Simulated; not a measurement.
# Ir6Hf2B8, a composed functional: a self-consistent calculation at fixed positions

Program: an electronic-structure code (development build), plane waves with its own PAW datasets. The cell matches entry 2105436 of the Crystallography Open Database, at 1.033 times its volume per atom.

## Input

Lengths are in Å, energies in eV and positions fractional. Keys for the starting density, mixing and convergence are left out.

```yaml
crystal:
  lattice:
    - [7.630328, 0.0, 0.0]
    - [-3.815164, 6.608058, 0.0]
    - [0.0, 0.0, 3.525033]
  atoms:
    - { symbol: Ir, position: [0.0734, 0.3285, 0.25] }
    - { symbol: Ir, position: [0.7449, 0.0734, 0.75] }
    - { symbol: Ir, position: [0.6715, 0.7449, 0.25] }
    - { symbol: Ir, position: [0.9266, 0.6715, 0.75] }
    - { symbol: Ir, position: [0.2551, 0.9266, 0.25] }
    - { symbol: Ir, position: [0.3285, 0.2551, 0.75] }
    - { symbol: Hf, position: [0.3333, 0.6667, 0.75] }
    - { symbol: Hf, position: [0.6666, 0.3333, 0.25] }
    - { symbol: B, position: [0.0, 0.0, 0.0] }
    - { symbol: B, position: [0.0, 0.0, 0.5] }
    - { symbol: B, position: [0.395, 0.439, 0.25] }
    - { symbol: B, position: [0.956, 0.395, 0.75] }
    - { symbol: B, position: [0.561, 0.956, 0.25] }
    - { symbol: B, position: [0.605, 0.561, 0.75] }
    - { symbol: B, position: [0.044, 0.605, 0.25] }
    - { symbol: B, position: [0.439, 0.044, 0.75] }
kpoints:
  mp_grid: { grid: [3, 3, 5], shift: [0.0, 0.0, 0.5] }
magnetization:
  spin_polarized: false
scf:
  occupations: { method: gaussian, width: 0.0778 }
  lower_state_search: "off"
hamiltonian:
  pseudopotentials: { kind: paw }
  xc: { exchange: slater, correlation: lyp }
basis:
  ecutwfc: 420
```

## Result

- Free energy: -101294.7508 eV per cell, -6330.9219 eV per atom (its zero depends on the PAW datasets)
- Energy extrapolated to zero smearing: -101294.7460 eV per cell
- Valence electrons: 178
- k-points at the start of the run: 15
- Spin: not polarised

Electrons near each atom are the smooth valence density's integral over a sphere (radii in Å: Ir 1.40, Hf 1.40, B 1.15). The spheres may overlap, only waves up to 11 Å⁻¹ are summed, and the values aren't ionic charges.

| Atom | Electrons |
|---|---|
| Ir 1 | 16.40 |
| Ir 2 | 16.40 |
| Ir 3 | 16.40 |
| Ir 4 | 16.40 |
| Ir 5 | 16.40 |
| Ir 6 | 16.40 |
| Hf 7 | 24.13 |
| Hf 8 | 24.13 |
| B 9 | 3.06 |
| B 10 | 3.06 |
| B 11 | 3.18 |
| B 12 | 3.18 |
| B 13 | 3.18 |
| B 14 | 3.18 |
| B 15 | 3.18 |
| B 16 | 3.18 |

Long-wave Fourier components of the smooth valence density, as its integral over the cell times exp(-iG·r), in electrons:

| h k l | d, Å | Re | Im |
|---|---|---|---|
| 0 1 0 | 6.608 | -10.6 | 0.00 |
| 1 0 0 | 6.608 | -10.6 | -0.01 |
| 1 -1 0 | 6.608 | -10.6 | -0.01 |
| 1 1 0 | 3.815 | 8.98 | 0.01 |
| 1 -2 0 | 3.815 | 8.98 | 0.01 |
| 2 -1 0 | 3.815 | 8.98 | 0.03 |
| 0 2 0 | 3.304 | -30.2 | 0.00 |
| 2 0 0 | 3.304 | -30.1 | -0.01 |
| 2 -2 0 | 3.304 | -30.1 | -0.01 |
| 0 1 1 | 3.110 | -17.7 | 0.00 |
| 0 1 -1 | 3.110 | 17.7 | 0.00 |
| 1 0 1 | 3.110 | 17.7 | 0.01 |
| 1 0 -1 | 3.110 | -17.7 | -0.01 |
| 1 -1 1 | 3.110 | -17.7 | -0.01 |

This state isn't known to be the ground state.
